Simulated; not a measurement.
# InNEu3, a composed functional: a self-consistent calculation at fixed positions

Program: an electronic-structure code (development build), plane waves with its own PAW datasets. The cell is a known structure type with other elements put in, at an estimated volume. It was generated, and needn't be a real material.

## Input

Lengths are in Å, energies in eV and positions fractional. Keys for the starting density, mixing and convergence are left out.

```yaml
crystal:
  lattice:
    - [4.965368, 0.0, 0.0]
    - [0.0, 4.965368, 0.0]
    - [0.0, 0.0, 4.965368]
  atoms:
    - { symbol: In, position: [0.0, 0.0, 0.0] }
    - { symbol: "N", position: [0.5, 0.5, 0.5] }
    - { symbol: Eu, position: [0.5, 0.5, 0.0], spin: 7.0 }
    - { symbol: Eu, position: [0.0, 0.5, 0.5], spin: 7.0 }
    - { symbol: Eu, position: [0.5, 0.0, 0.5], spin: 7.0 }
kpoints:
  mp_grid: { grid: [4, 4, 4], shift: [0, 0, 0] }
magnetization:
  spin_polarized: true
scf:
  occupations: { method: cold, width: 0.0454 }
hamiltonian:
  pseudopotentials: { kind: paw }
  xc:
    exchange: pbe
    correlation: pbe
    exx: { coeff: 0.156, omega: 0.108 }
basis:
  ecutwfc: 420
```

## Result

- Free energy: -32290.4168 eV per cell, -6458.0834 eV per atom (its zero depends on the PAW datasets)
- Energy extrapolated to zero smearing: -32290.4160 eV per cell
- Valence electrons: 69
- k-points at the start of the run: 10
- Spin: collinear
- Total spin moment of the cell: about 21.5 μB

Electrons near each atom are the smooth valence density's integral over a sphere (radii in Å: In 1.40, N 1.02, Eu 1.40). The spheres may overlap, only waves up to 11 Å⁻¹ are summed, and the values aren't ionic charges. The spin moments are the program's own, from other spheres that don't overlap.

| Atom | Electrons | Spin moment, μB |
|---|---|---|
| In 1 | 11.50 | 0.27 |
| N 2 | 4.83 | -0.32 |
| Eu 3 | 14.92 | 6.64 |
| Eu 4 | 14.92 | 6.64 |
| Eu 5 | 14.92 | 6.64 |

Long-wave Fourier components of the smooth valence density, as the integral over the cell of the density times exp(-iG·r), in electrons:

| h k l | d, Å | Re | Im |
|---|---|---|---|
| 0 0 1 | 4.965 | -7.47 | 0.00 |
| 0 1 0 | 4.965 | -7.47 | 0.00 |
| 1 0 0 | 4.965 | -7.47 | 0.00 |
| 0 1 1 | 3.511 | 1.57 | 0.00 |
| 0 1 -1 | 3.511 | 1.57 | 0.00 |
| 1 0 1 | 3.511 | 1.57 | 0.00 |
| 1 0 -1 | 3.511 | 1.57 | 0.00 |
| 1 1 0 | 3.511 | 1.57 | 0.00 |
| 1 -1 0 | 3.511 | 1.57 | 0.00 |
| 1 1 1 | 2.867 | 31.9 | 0.00 |
| 1 1 -1 | 2.867 | 31.9 | 0.00 |
| 1 -1 1 | 2.867 | 31.9 | 0.00 |
| 1 -1 -1 | 2.867 | 31.9 | 0.00 |
| 0 0 2 | 2.483 | 33.5 | 0.00 |

This state isn't known to be the ground state.
